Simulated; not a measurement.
# Pt4Sr2Cd8Be, PBE: a self-consistent calculation at fixed positions

Program: an electronic-structure code (development build), plane waves with its own PAW datasets. The cell is a crystal's, with a point defect. It was generated, and needn't be a real material.

## Input

Lengths are in Å, energies in eV and positions fractional. Keys for the starting density, mixing and convergence are left out.

```yaml
crystal:
  lattice:
    - [8.664852, 0.151681, 0.431744]
    - [0.151681, 8.55124, 0.00578]
    - [0.234966, 0.003146, 4.489325]
  atoms:
    - { symbol: Pt, position: [0.282638, 0.279764, 0.037591] }
    - { symbol: Pt, position: [0.219332, 0.784056, 0.482909] }
    - { symbol: Pt, position: [0.731951, 0.718545, 0.010697] }
    - { symbol: Pt, position: [0.777162, 0.217536, 0.466581] }
    - { symbol: Sr, position: [0.014706, 0.003564, 0.039158] }
    - { symbol: Sr, position: [0.495427, 0.495923, 0.498347] }
    - { symbol: Cd, position: [0.830795, 0.398583, 0.989952] }
    - { symbol: Cd, position: [0.108033, 0.378195, 0.491676] }
    - { symbol: Cd, position: [0.153008, 0.578843, 0.007366] }
    - { symbol: Cd, position: [0.908614, 0.662081, 0.533845] }
    - { symbol: Cd, position: [0.346451, 0.085421, 0.508432] }
    - { symbol: Cd, position: [0.591197, 0.174677, 0.015489] }
    - { symbol: Cd, position: [0.66062, 0.90263, 0.467215] }
    - { symbol: Cd, position: [0.416951, 0.830447, 0.98635] }
    - { symbol: Be, position: [0.134099, 0.998963, 0.533836] }
kpoints:
  mp_grid: { grid: [2, 2, 4], shift: [0.5, 0.0, 0.5] }
magnetization:
  spin_polarized: false
scf:
  occupations: { method: fermi_dirac }
  lower_state_search: "off"
hamiltonian:
  pseudopotentials: { kind: paw }
  xc: pbe
basis:
  ecutwfc: 420
```

## Result

- Free energy: -123310.7176 eV per cell, -8220.7145 eV per atom (its zero depends on the PAW datasets)
- Energy extrapolated to zero smearing: -123310.6097 eV per cell
- Valence electrons: 254
- k-points at the start of the run: 8
- Spin: not polarised

Electrons near each atom are the smooth valence density's integral over a sphere (radii in Å: Pt 1.40, Sr 1.40, Cd 1.40, Be 1.31). The spheres may overlap, only waves up to 11 Å⁻¹ are summed, and the values aren't ionic charges.

| Atom | Electrons |
|---|---|
| Pt 1 | 16.96 |
| Pt 2 | 17.08 |
| Pt 3 | 16.96 |
| Pt 4 | 16.90 |
| Sr 5 | 8.13 |
| Sr 6 | 7.97 |
| Cd 7 | 18.79 |
| Cd 8 | 18.82 |
| Cd 9 | 18.79 |
| Cd 10 | 18.83 |
| Cd 11 | 18.94 |
| Cd 12 | 18.78 |
| Cd 13 | 18.79 |
| Cd 14 | 18.74 |
| Be 15 | 2.95 |

Long-wave Fourier components of the smooth valence density, as its integral over the cell times exp(-iG·r), in electrons:

| h k l | d, Å | Re | Im |
|---|---|---|---|
| 1 0 0 | 8.626 | -0.59 | -1.32 |
| 0 1 0 | 8.547 | -3.56 | 1.14 |
| 1 1 0 | 6.181 | -45.9 | 5.40 |
| 1 -1 0 | 5.968 | -46.1 | -2.93 |
| 0 0 1 | 4.472 | -0.78 | -10.1 |
| 2 0 0 | 4.313 | -42.1 | -2.83 |
| 0 2 0 | 4.274 | -35.4 | 5.33 |
| 1 0 1 | 4.147 | -15.6 | 6.31 |
| 0 1 -1 | 3.965 | -11.7 | -0.34 |
| 0 1 1 | 3.960 | -24.3 | -9.46 |
| 2 1 0 | 3.906 | 2.33 | 8.60 |
| 1 2 0 | 3.884 | 13.7 | -12.8 |
| 1 0 -1 | 3.815 | -15.9 | 1.54 |
| 2 -1 0 | 3.797 | 0.93 | -0.96 |

This state isn't known to be the ground state.
